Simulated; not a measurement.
# NiMn3N, HSE06: a self-consistent calculation at fixed positions

Program: an electronic-structure code (development build), plane waves with its own PAW datasets. The cell is strained, with displaced atoms. It was generated, and needn't be a real material.

## Input

Lengths are in Å, energies in eV and positions fractional. Keys for the starting density, mixing and convergence are left out.

```yaml
crystal:
  lattice:
    - [3.903316, 0.01375, 0.006083]
    - [0.01375, 3.915351, 0.002744]
    - [0.006083, 0.002744, 3.908761]
  atoms:
    - { symbol: Ni, position: [0.020591, 0.003201, 0.991442], spin: 2.0 }
    - { symbol: Mn, position: [0.007851, 0.479313, 0.506648], spin: 4.5 }
    - { symbol: Mn, position: [0.493264, 0.019734, 0.505768], spin: -4.5 }
    - { symbol: Mn, position: [0.483896, 0.484287, 0.981841], spin: -4.5 }
    - { symbol: "N", position: [0.470387, 0.499118, 0.500759] }
kpoints:
  mp_grid: { grid: [3, 3, 3], shift: [0, 0, 0] }
magnetization:
  spin_polarized: true
scf:
  occupations: { method: fermi_dirac }
hamiltonian:
  pseudopotentials: { kind: paw }
  xc: hse06
basis:
  ecutwfc: 420
```

## Result

The hybrid ran on the mesh above. Its free energy and density were then corrected to a 5×5×5 mesh, by adding the change that a PBE run showed between the two meshes.

- Free energy: -17916.4068 eV per cell, -3583.2814 eV per atom (its zero depends on the PAW datasets)
- Valence electrons: 68
- k-points at the start of the run: 14
- Spin: collinear
- Total spin moment of the cell: about -3.4 μB

Electrons near each atom are the smooth valence density's integral over a sphere (radii in Å: Ni 1.38, Mn 1.40, N 1.02). The spheres may overlap, only waves up to 11 Å⁻¹ are summed, and the values aren't ionic charges. The spin moments are the program's own, from other spheres that don't overlap.

| Atom | Electrons | Spin moment, μB |
|---|---|---|
| Ni 1 | 17.59 | 0.71 |
| Mn 2 | 14.94 | 3.15 |
| Mn 3 | 14.82 | -3.36 |
| Mn 4 | 14.83 | -3.36 |
| N 5 | 5.32 | 0.04 |

Long-wave Fourier components of the smooth valence density, as the integral over the cell of the density times exp(-iG·r), in electrons:

| h k l | d, Å | Re | Im |
|---|---|---|---|
| 0 1 0 | 3.915 | -0.57 | -4.53 |
| 0 0 1 | 3.909 | -0.72 | 3.13 |
| 1 0 0 | 3.903 | -0.61 | -5.00 |
| 1 1 0 | 2.774 | 6.07 | 0.64 |
| 0 1 1 | 2.768 | 6.75 | 0.80 |
| 1 0 1 | 2.766 | 6.58 | -1.55 |
| 0 1 -1 | 2.764 | 6.30 | 1.77 |
| 1 0 -1 | 2.758 | 6.08 | -0.78 |
| 1 -1 0 | 2.755 | 6.56 | -0.69 |
| 1 1 1 | 2.266 | 33.7 | 0.34 |
| 1 1 -1 | 2.259 | 33.8 | -1.49 |
| 1 -1 1 | 2.253 | 33.7 | -0.85 |
| 1 -1 -1 | 2.250 | 33.6 | -2.74 |
| 0 2 0 | 1.958 | 33.9 | 1.13 |

This state isn't known to be the ground state. The atoms' spin moments are those before the correction to the finer mesh.
